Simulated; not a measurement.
# F3NaNi, a composed functional: a self-consistent calculation at fixed positions

Program: an electronic-structure code (development build), plane waves with its own PAW datasets. The cell is a known structure type with other elements put in, at an estimated volume. It was generated, and needn't be a real material.

## Input

Lengths are in Å, energies in eV and positions fractional. Keys for the starting density, mixing and convergence are left out.

```yaml
crystal:
  lattice:
    - [3.85693593, 0.0, 0.0]
    - [0.0, 3.85693593, 0.0]
    - [0.0, 0.0, 3.85693593]
  atoms:
    - { symbol: F, position: [0.5, 0.0, 0.0] }
    - { symbol: F, position: [0.0, 0.5, 0.0] }
    - { symbol: F, position: [0.0, 0.0, 0.5] }
    - { symbol: Na, position: [0.5, 0.5, 0.5] }
    - { symbol: Ni, position: [0.0, 0.0, 0.0] }
kpoints:
  mp_grid: { grid: [5, 5, 5], shift: [0.0, 0.0, 0.0] }
magnetization:
  spin_polarized: false
scf:
  occupations: { method: fermi_dirac, width: 0.0325 }
  lower_state_search: "off"
hamiltonian:
  pseudopotentials: { kind: paw }
  xc: { exchange: { slater: 0.51, rpw86: 0.49 }, correlation: pbe }
basis:
  ecutwfc: 420
```

## Result

- Free energy: -9678.5602 eV per cell, -1935.7120 eV per atom (its zero depends on the PAW datasets)
- Energy extrapolated to zero smearing: -9678.5577 eV per cell
- Valence electrons: 48
- k-points at the start of the run: 10
- Spin: not polarised

Electrons near each atom are the smooth valence density's integral over a sphere (radii in Å: F 0.96, Na 1.40, Ni 1.38). The spheres may overlap, only waves up to 11 Å⁻¹ are summed, and the values aren't ionic charges.

| Atom | Electrons |
|---|---|
| F 1 | 6.71 |
| F 2 | 6.71 |
| F 3 | 6.71 |
| Na 4 | 8.10 |
| Ni 5 | 18.38 |

Long-wave Fourier components of the smooth valence density, as the integral over the cell of the density times exp(-iG·r), in electrons:

| h k l | d, Å | Re | Im |
|---|---|---|---|
| 0 0 1 | 3.857 | 13.7 | 0.00 |
| 0 1 0 | 3.857 | 13.7 | 0.00 |
| 1 0 0 | 3.857 | 13.7 | 0.00 |
| 0 1 1 | 2.727 | 14.1 | 0.00 |
| 0 1 -1 | 2.727 | 14.1 | 0.00 |
| 1 0 1 | 2.727 | 14.1 | 0.00 |
| 1 0 -1 | 2.727 | 14.1 | 0.00 |
| 1 1 0 | 2.727 | 14.1 | 0.00 |
| 1 -1 0 | 2.727 | 14.1 | 0.00 |
| 1 1 1 | 2.227 | -7.55 | 0.00 |
| 1 1 -1 | 2.227 | -7.55 | 0.00 |
| 1 -1 1 | 2.227 | -7.55 | 0.00 |
| 1 -1 -1 | 2.227 | -7.55 | 0.00 |
| 0 0 2 | 1.929 | 26.8 | 0.00 |

This state isn't known to be the ground state. Spin polarisation was switched off, and a magnetic state may lie much lower.
